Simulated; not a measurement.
# LaC4H12, r2SCAN: a self-consistent calculation at fixed positions

Program: an electronic-structure code (development build), plane waves with its own PAW datasets. The system is an isolated atom, molecule or cluster in a periodic box.

## Input

Lengths are in Å, energies in eV and positions fractional. Keys for the starting density, mixing and convergence are left out.

```yaml
crystal:
  lattice:
    - [16.342346, 0.0, 0.0]
    - [0.0, 16.342346, 0.0]
    - [0.0, 0.0, 16.342346]
  atoms:
    - { symbol: La, position: [0.5, 0.5, 0.5] }
    - { symbol: C, position: [0.676011468, 0.5, 0.5] }
    - { symbol: H, position: [0.698021771, 0.5, 0.562961535] }
    - { symbol: H, position: [0.698021771, 0.445473711, 0.468519233] }
    - { symbol: H, position: [0.698021771, 0.554526289, 0.468519233] }
    - { symbol: C, position: [0.5, 0.676011468, 0.5] }
    - { symbol: H, position: [0.5, 0.698021771, 0.562961535] }
    - { symbol: H, position: [0.554526289, 0.698021771, 0.468519233] }
    - { symbol: H, position: [0.445473711, 0.698021771, 0.468519233] }
    - { symbol: C, position: [0.323988532, 0.5, 0.5] }
    - { symbol: H, position: [0.301978229, 0.5, 0.562961535] }
    - { symbol: H, position: [0.301978229, 0.554526289, 0.468519233] }
    - { symbol: H, position: [0.301978229, 0.445473711, 0.468519233] }
    - { symbol: C, position: [0.5, 0.323988532, 0.5] }
    - { symbol: H, position: [0.5, 0.301978229, 0.562961535] }
    - { symbol: H, position: [0.445473711, 0.301978229, 0.468519233] }
    - { symbol: H, position: [0.554526289, 0.301978229, 0.468519233] }
kpoints:
  mp_grid: { grid: [1, 1, 1], shift: [0.0, 0.0, 0.0] }
magnetization:
  spin_polarized: false
scf:
  occupations: { method: fermi_dirac }
  lower_state_search: "off"
hamiltonian:
  pseudopotentials: { kind: paw }
  xc: r2scan
basis:
  ecutwfc: 500
```

## Result

- Free energy: -7460.9898 eV per cell, -438.8818 eV per atom (its zero depends on the PAW datasets)
- Energy extrapolated to zero smearing: -7460.8773 eV per cell
- Valence electrons: 39
- k-points at the start of the run: 1
- Spin: not polarised

Electrons near each atom are the smooth valence density's integral over a sphere (radii in Å: La 1.40, C 1.06, H 0.66). The spheres may overlap, only waves up to 11 Å⁻¹ are summed, and the values aren't ionic charges.

| Atom | Electrons |
|---|---|
| La 1 | 8.02 |
| C 2 | 4.31 |
| H 3 | 0.87 |
| H 4 | 0.87 |
| H 5 | 0.87 |
| C 6 | 4.31 |
| H 7 | 0.87 |
| H 8 | 0.87 |
| H 9 | 0.87 |
| C 10 | 4.31 |
| H 11 | 0.87 |
| H 12 | 0.87 |
| H 13 | 0.87 |
| C 14 | 4.31 |
| H 15 | 0.87 |
| H 16 | 0.87 |
| H 17 | 0.87 |

Long-wave Fourier components of the smooth valence density, as its integral over the cell times exp(-iG·r), in electrons:

| h k l | d, Å | Re | Im |
|---|---|---|---|
| 0 0 1 | 16.342 | -37.8 | -0.02 |
| 0 1 0 | 16.342 | -29.3 | 0.00 |
| 1 0 0 | 16.342 | -29.3 | 0.00 |
| 0 1 1 | 11.556 | 28.5 | -0.02 |
| 0 1 -1 | 11.556 | 28.5 | 0.02 |
| 1 0 1 | 11.556 | 28.5 | -0.02 |
| 1 0 -1 | 11.556 | 28.5 | 0.02 |
| 1 1 0 | 11.556 | 20.3 | 0.00 |
| 1 -1 0 | 11.556 | 20.3 | 0.00 |
| 1 1 1 | 9.435 | -19.7 | 0.02 |
| 1 1 -1 | 9.435 | -19.7 | -0.02 |
| 1 -1 1 | 9.435 | -19.7 | 0.02 |
| 1 -1 -1 | 9.435 | -19.7 | -0.02 |
| 0 0 2 | 8.171 | 34.4 | 0.20 |

This state isn't known to be the ground state.
